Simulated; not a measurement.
# Na2O2Hg, PBEsol: a self-consistent calculation at fixed positions

Program: an electronic-structure code (development build), plane waves with its own PAW datasets. The cell is a known structure type with other elements put in, at an estimated volume, with no exact symmetry. It was generated, and needn't be a real material.

## Input

Lengths are in Å, energies in eV and positions fractional. Keys for the starting density, mixing and convergence are left out.

```yaml
crystal:
  lattice:
    - [-0.03356556, 3.53015143, -0.01312961]
    - [3.32941898, -0.03356556, -0.035284]
    - [1.71667463, 1.77387568, -6.57929624]
  atoms:
    - { symbol: Na, position: [0.321511, 0.316608, 0.350378] }
    - { symbol: Na, position: [0.670914, 0.691657, 0.644649] }
    - { symbol: O, position: [0.136405, 0.163113, 0.707042] }
    - { symbol: O, position: [0.866016, 0.887394, 0.292907] }
    - { symbol: Hg, position: [0.002096, 0.007861, 0.00831] }
kpoints:
  mp_grid: { grid: [5, 6, 3], shift: [0.5, 0.0, 0.5] }
magnetization:
  spin_polarized: false
scf:
  occupations: { method: fermi_dirac }
  lower_state_search: "off"
hamiltonian:
  pseudopotentials: { kind: paw }
  xc: pbesol
basis:
  ecutwfc: 420
```

## Result

- Free energy: -17741.6802 eV per cell, -3548.3360 eV per atom (its zero depends on the PAW datasets)
- Energy extrapolated to zero smearing: -17741.6801 eV per cell
- Valence electrons: 50
- k-points at the start of the run: 46
- Spin: not polarised

Electrons near each atom are the smooth valence density's integral over a sphere (radii in Å: Na 1.40, O 0.95, Hg 1.40). The spheres may overlap, only waves up to 11 Å⁻¹ are summed, and the values aren't ionic charges.

| Atom | Electrons |
|---|---|
| Na 1 | 8.41 |
| Na 2 | 8.40 |
| O 3 | 5.60 |
| O 4 | 5.68 |
| Hg 5 | 19.05 |

Long-wave Fourier components of the smooth valence density, as the integral over the cell of the density times exp(-iG·r), in electrons:

| h k l | d, Å | Re | Im |
|---|---|---|---|
| 0 0 1 | 6.554 | 4.76 | -1.05 |
| 1 0 1 | 3.415 | 12.9 | -1.18 |
| 1 0 0 | 3.401 | 13.7 | -0.38 |
| 0 0 2 | 3.277 | 1.15 | -1.51 |
| 0 1 1 | 3.242 | 11.4 | -2.11 |
| 0 1 0 | 3.210 | 13.9 | -1.47 |
| 1 0 2 | 2.756 | 16.0 | -0.60 |
| 1 0 -1 | 2.735 | 16.5 | 0.61 |
| 0 1 2 | 2.675 | 16.0 | -0.41 |
| 0 1 -1 | 2.621 | 15.9 | 0.70 |
| 1 -1 0 | 2.446 | 29.6 | 2.09 |
| 1 1 1 | 2.398 | 29.0 | -2.18 |
| 1 -1 -1 | 2.299 | 1.32 | 0.37 |
| 1 -1 1 | 2.284 | -0.39 | -0.97 |

This state isn't known to be the ground state.
